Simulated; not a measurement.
# CO, r2SCAN0: a self-consistent calculation at fixed positions

Program: an electronic-structure code (development build), plane waves with its own PAW datasets. The system is an isolated atom, molecule or cluster in a periodic box.

## Input

Lengths are in Å, energies in eV and positions fractional. Keys for the starting density, mixing and convergence are left out.

```yaml
crystal:
  lattice:
    - [10.822051, 0.0, 0.0]
    - [0.0, 10.822051, 0.0]
    - [0.0, 0.0, 10.822051]
  atoms:
    - { symbol: C, position: [0.5, 0.5, 0.447177466], spin: 1.0 }
    - { symbol: O, position: [0.5, 0.5, 0.552822534], spin: 1.0 }
kpoints:
  mp_grid: { grid: [1, 1, 1], shift: [0, 0, 0] }
magnetization:
  spin_polarized: true
scf:
  occupations: { method: gaussian, width: 0.0161 }
hamiltonian:
  pseudopotentials: { kind: paw }
  xc: r2scan0
basis:
  ecutwfc: 500
```

## Result

- Free energy: -817.7484 eV per cell, -408.8742 eV per atom (its zero depends on the PAW datasets)
- Valence electrons: 10
- k-points at the start of the run: 1
- Spin: collinear, with every site's spin moment under 0.01 μB

Electrons near each atom are the smooth valence density's integral over a sphere (radii in Å: C 1.06, O 0.95). The spheres may overlap, only waves up to 11 Å⁻¹ are summed, and the values aren't ionic charges.

| Atom | Electrons |
|---|---|
| C 1 | 4.65 |
| O 2 | 6.00 |

Long-wave Fourier components of the smooth valence density, as its integral over the cell times exp(-iG·r), in electrons:

| h k l | d, Å | Re | Im |
|---|---|---|---|
| 0 0 1 | 10.822 | -9.07 | 0.67 |
| 0 1 0 | 10.822 | -9.65 | 0.00 |
| 1 0 0 | 10.822 | -9.65 | 0.00 |
| 0 1 1 | 7.652 | 8.76 | -0.68 |
| 0 1 -1 | 7.652 | 8.76 | 0.68 |
| 1 0 1 | 7.652 | 8.76 | -0.68 |
| 1 0 -1 | 7.652 | 8.76 | 0.68 |
| 1 1 0 | 7.652 | 9.33 | 0.00 |
| 1 -1 0 | 7.652 | 9.33 | 0.00 |
| 1 1 1 | 6.248 | -8.47 | 0.68 |
| 1 1 -1 | 6.248 | -8.47 | -0.68 |
| 1 -1 1 | 6.248 | -8.47 | 0.68 |
| 1 -1 -1 | 6.248 | -8.47 | -0.68 |
| 0 0 2 | 5.411 | 6.68 | -1.35 |

This state isn't known to be the ground state.
